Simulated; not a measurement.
# PbSn2O6, BLYP: a self-consistent calculation at fixed positions

Program: an electronic-structure code (development build), plane waves with its own PAW datasets. The cell is a known structure type with other elements put in, at an estimated volume. It was generated, and needn't be a real material.

## Input

Lengths are in Å, energies in eV and positions fractional. Keys for the starting density, mixing and convergence are left out.

```yaml
crystal:
  lattice:
    - [2.628185, 4.552146, 0.0]
    - [-2.628185, 4.552146, 0.0]
    - [0.0, 0.0, 5.332809]
  atoms:
    - { symbol: Pb, position: [0.0, 0.0, 0.0] }
    - { symbol: Sn, position: [0.33333, 0.33334, 0.5] }
    - { symbol: Sn, position: [0.66667, 0.66666, 0.5] }
    - { symbol: O, position: [0.377, 0.623, 0.2965] }
    - { symbol: O, position: [0.0, 0.377, 0.2965] }
    - { symbol: O, position: [0.623, 0.0, 0.2965] }
    - { symbol: O, position: [0.0, 0.623, 0.7035] }
    - { symbol: O, position: [0.623, 0.377, 0.7035] }
    - { symbol: O, position: [0.377, 0.0, 0.7035] }
kpoints:
  mp_grid: { grid: [4, 4, 4], shift: [0.0, 0.0, 0.5] }
magnetization:
  spin_polarized: false
scf:
  occupations: { method: fermi_dirac }
  lower_state_search: "off"
hamiltonian:
  pseudopotentials: { kind: paw }
  xc: blyp
basis:
  ecutwfc: 420
```

## Result

- Free energy: -27425.7306 eV per cell, -3047.3034 eV per atom (its zero depends on the PAW datasets)
- Energy extrapolated to zero smearing: -27425.6553 eV per cell
- Valence electrons: 78
- k-points at the start of the run: 10
- Spin: not polarised

Electrons near each atom are the smooth valence density's integral over a sphere (radii in Å: Pb 1.40, Sn 1.40, O 0.95). The spheres may overlap, only waves up to 11 Å⁻¹ are summed, and the values aren't ionic charges.

| Atom | Electrons |
|---|---|
| Pb 1 | 11.63 |
| Sn 2 | 13.34 |
| Sn 3 | 13.34 |
| O 4 | 5.73 |
| O 5 | 5.73 |
| O 6 | 5.73 |
| O 7 | 5.73 |
| O 8 | 5.73 |
| O 9 | 5.73 |

Long-wave Fourier components of the smooth valence density, as its integral over the cell times exp(-iG·r), in electrons:

| h k l | d, Å | Re | Im |
|---|---|---|---|
| 0 0 1 | 5.333 | -21.1 | 0.00 |
| 0 1 0 | 4.552 | -5.04 | 0.00 |
| 1 0 0 | 4.552 | -5.04 | 0.00 |
| 1 1 0 | 4.552 | -5.04 | 0.00 |
| 0 1 1 | 3.462 | 18.5 | 0.00 |
| 0 1 -1 | 3.462 | 18.5 | 0.00 |
| 1 0 1 | 3.462 | 18.5 | 0.00 |
| 1 0 -1 | 3.462 | 18.5 | 0.00 |
| 1 1 1 | 3.462 | 18.5 | 0.00 |
| 1 1 -1 | 3.462 | 18.5 | 0.00 |
| 0 0 2 | 2.666 | 0.48 | 0.00 |
| 1 -1 0 | 2.628 | 9.34 | 0.00 |
| 1 2 0 | 2.628 | 9.34 | 0.00 |
| 2 1 0 | 2.628 | 9.34 | 0.00 |

This state isn't known to be the ground state.
